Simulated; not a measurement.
# Se2Ru2Lu7, PBEsol: a self-consistent calculation at fixed positions

Program: an electronic-structure code (development build), plane waves with its own PAW datasets. The cell is a known structure type with other elements put in, then strained and with its atoms displaced. It was generated, and needn't be a real material.

## Input

Lengths are in Å, energies in eV and positions fractional. Keys for the starting density, mixing and convergence are left out.

```yaml
crystal:
  lattice:
    - [-2.042876, 7.3705, 4.483648]
    - [3.795317, -0.0623, -0.017991]
    - [1.796638, 7.486426, -4.7704]
  atoms:
    - { symbol: Se, position: [0.33325, 0.324399, 0.668587] }
    - { symbol: Ru, position: [0.29823, 0.055943, 0.195023] }
    - { symbol: Ru, position: [0.814316, 0.038743, 0.693461] }
    - { symbol: Se, position: [0.731114, 0.2673, 0.276508] }
    - { symbol: Lu, position: [0.090411, 0.701063, 0.620446] }
    - { symbol: Lu, position: [0.383113, 0.742377, 0.908668] }
    - { symbol: Lu, position: [0.994327, 0.969238, 0.989613] }
    - { symbol: Lu, position: [0.702468, 0.620099, 0.544197] }
    - { symbol: Lu, position: [0.475538, 0.597869, 0.280484] }
    - { symbol: Lu, position: [0.716515, 0.394789, 0.922337] }
    - { symbol: Lu, position: [0.070147, 0.391391, 0.307842] }
kpoints:
  mp_grid: { grid: [3, 5, 3], shift: [0.5, 0.5, 0.5] }
magnetization:
  spin_polarized: false
scf:
  occupations: { method: fermi_dirac, width: 0.0113 }
  lower_state_search: "off"
hamiltonian:
  pseudopotentials: { kind: paw }
  xc: pbesol
basis:
  ecutwfc: 420
```

## Result

- Free energy: -124769.9216 eV per cell, -11342.7201 eV per atom (its zero depends on the PAW datasets)
- Energy extrapolated to zero smearing: -124769.9187 eV per cell
- Valence electrons: 239
- k-points at the start of the run: 23
- Spin: not polarised

Electrons near each atom are the smooth valence density's integral over a sphere (radii in Å: Se 1.40, Ru 1.40, Lu 1.40). The spheres may overlap, only waves up to 11 Å⁻¹ are summed, and the values aren't ionic charges.

| Atom | Electrons |
|---|---|
| Se 1 | 15.11 |
| Ru 2 | 15.30 |
| Ru 3 | 15.37 |
| Se 4 | 15.12 |
| Lu 5 | 22.89 |
| Lu 6 | 22.81 |
| Lu 7 | 22.78 |
| Lu 8 | 23.01 |
| Lu 9 | 22.95 |
| Lu 10 | 23.10 |
| Lu 11 | 23.10 |

Long-wave Fourier components of the smooth valence density, as its integral over the cell times exp(-iG·r), in electrons:

| h k l | d, Å | Re | Im |
|---|---|---|---|
| 0 0 1 | 7.979 | 1.41 | 1.10 |
| 1 0 0 | 7.705 | 4.13 | 5.59 |
| 1 0 1 | 7.421 | -18.7 | 3.34 |
| 1 0 -1 | 4.615 | 5.63 | -13.1 |
| 1 0 2 | 4.433 | 4.48 | 6.19 |
| 2 0 1 | 4.292 | -2.68 | 6.36 |
| 0 0 2 | 3.989 | -13.4 | 5.20 |
| 2 0 0 | 3.853 | -9.55 | -1.95 |
| 2 0 2 | 3.711 | -8.19 | 3.71 |
| 1 -1 0 | 3.705 | 8.37 | -0.21 |
| 0 1 1 | 3.647 | 7.68 | 4.50 |
| 1 -1 -1 | 3.522 | -24.7 | -6.33 |
| 0 1 0 | 3.496 | -31.9 | 11.2 |
| 1 -1 1 | 3.219 | 8.90 | -0.18 |

This state isn't known to be the ground state.
